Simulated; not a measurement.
# Bi8Te8S4, a composed functional: a self-consistent calculation at fixed positions

Program: an electronic-structure code (development build), plane waves with its own PAW datasets. The cell is disordered. It was generated, and needn't be a real material.

## Input

Lengths are in Å, energies in eV and positions fractional. Keys for the starting density, mixing and convergence are left out.

```yaml
crystal:
  lattice:
    - [8.653782, -1.467817, -0.470811]
    - [0.994957, 9.430893, -0.100784]
    - [-0.712317, -0.577734, 8.566543]
  atoms:
    - { symbol: Bi, position: [0.164579, 0.975713, 0.774621] }
    - { symbol: Bi, position: [0.877142, 0.279344, 0.003563] }
    - { symbol: Bi, position: [0.107851, 0.42377, 0.346606] }
    - { symbol: Bi, position: [0.359993, 0.557154, 0.105655] }
    - { symbol: Bi, position: [0.379217, 0.896553, 0.308307] }
    - { symbol: Bi, position: [0.461697, 0.598377, 0.508142] }
    - { symbol: Bi, position: [0.144019, 0.335901, 0.745039] }
    - { symbol: Bi, position: [0.038565, 0.752791, 0.043148] }
    - { symbol: Te, position: [0.450497, 0.211004, 0.966742] }
    - { symbol: Te, position: [0.873843, 0.553325, 0.603027] }
    - { symbol: Te, position: [0.83736, 0.09021, 0.585269] }
    - { symbol: Te, position: [0.742491, 0.782143, 0.353849] }
    - { symbol: Te, position: [0.718374, 0.846901, 0.816165] }
    - { symbol: Te, position: [0.624969, 0.505121, 0.858304] }
    - { symbol: Te, position: [0.657997, 0.364852, 0.296811] }
    - { symbol: Te, position: [0.495002, 0.225655, 0.587136] }
    - { symbol: S, position: [0.093082, 0.759809, 0.455183] }
    - { symbol: S, position: [0.160871, 0.114791, 0.450569] }
    - { symbol: S, position: [0.910672, 0.024034, 0.211587] }
    - { symbol: S, position: [0.25076, 0.660533, 0.773455] }
kpoints:
  mp_grid: { grid: [2, 2, 2], shift: [0.0, 0.5, 0.0] }
magnetization:
  spin_polarized: false
scf:
  occupations: { method: gaussian, width: 0.2531 }
  lower_state_search: "off"
hamiltonian:
  pseudopotentials: { kind: paw }
  xc: { exchange: { pbe: 0.85, rpbe: 0.15 }, correlation: lyp }
basis:
  ecutwfc: 420
```

## Result

- Free energy: -158491.2838 eV per cell, -7924.5642 eV per atom (its zero depends on the PAW datasets)
- Energy extrapolated to zero smearing: -158491.0077 eV per cell
- Valence electrons: 272
- k-points at the start of the run: 4
- Spin: not polarised

Electrons near each atom are the smooth valence density's integral over a sphere (radii in Å: Bi 1.40, Te 1.40, S 1.32). The spheres may overlap, only waves up to 11 Å⁻¹ are summed, and the values aren't ionic charges.

| Atom | Electrons |
|---|---|
| Bi 1 | 12.60 |
| Bi 2 | 12.62 |
| Bi 3 | 12.64 |
| Bi 4 | 12.68 |
| Bi 5 | 12.62 |
| Bi 6 | 12.63 |
| Bi 7 | 12.65 |
| Bi 8 | 12.59 |
| Te 9 | 13.94 |
| Te 10 | 13.90 |
| Te 11 | 13.88 |
| Te 12 | 13.89 |
| Te 13 | 13.90 |
| Te 14 | 13.94 |
| Te 15 | 13.93 |
| Te 16 | 13.90 |
| S 17 | 5.00 |
| S 18 | 5.01 |
| S 19 | 4.97 |
| S 20 | 5.06 |

Long-wave Fourier components of the smooth valence density, as its integral over the cell times exp(-iG·r), in electrons:

| h k l | d, Å | Re | Im |
|---|---|---|---|
| 0 1 0 | 9.423 | -23.0 | -5.12 |
| 1 0 0 | 8.699 | -3.77 | 12.3 |
| 0 0 1 | 8.511 | -16.0 | 14.8 |
| 1 -1 0 | 6.640 | 15.4 | -8.73 |
| 0 1 -1 | 6.636 | -15.3 | -9.83 |
| 1 0 -1 | 6.521 | 3.62 | -14.5 |
| 1 1 0 | 6.169 | 11.9 | 6.76 |
| 0 1 1 | 6.039 | 11.1 | 3.49 |
| 1 0 1 | 5.724 | -4.05 | -1.37 |
| 1 1 -1 | 5.406 | 13.4 | 18.8 |
| 1 -1 -1 | 5.319 | -9.77 | -28.7 |
| 1 -1 1 | 5.155 | 7.34 | 9.56 |
| 0 2 0 | 4.712 | -9.06 | 10.2 |
| 1 1 1 | 4.666 | 14.6 | -2.40 |

This state isn't known to be the ground state.
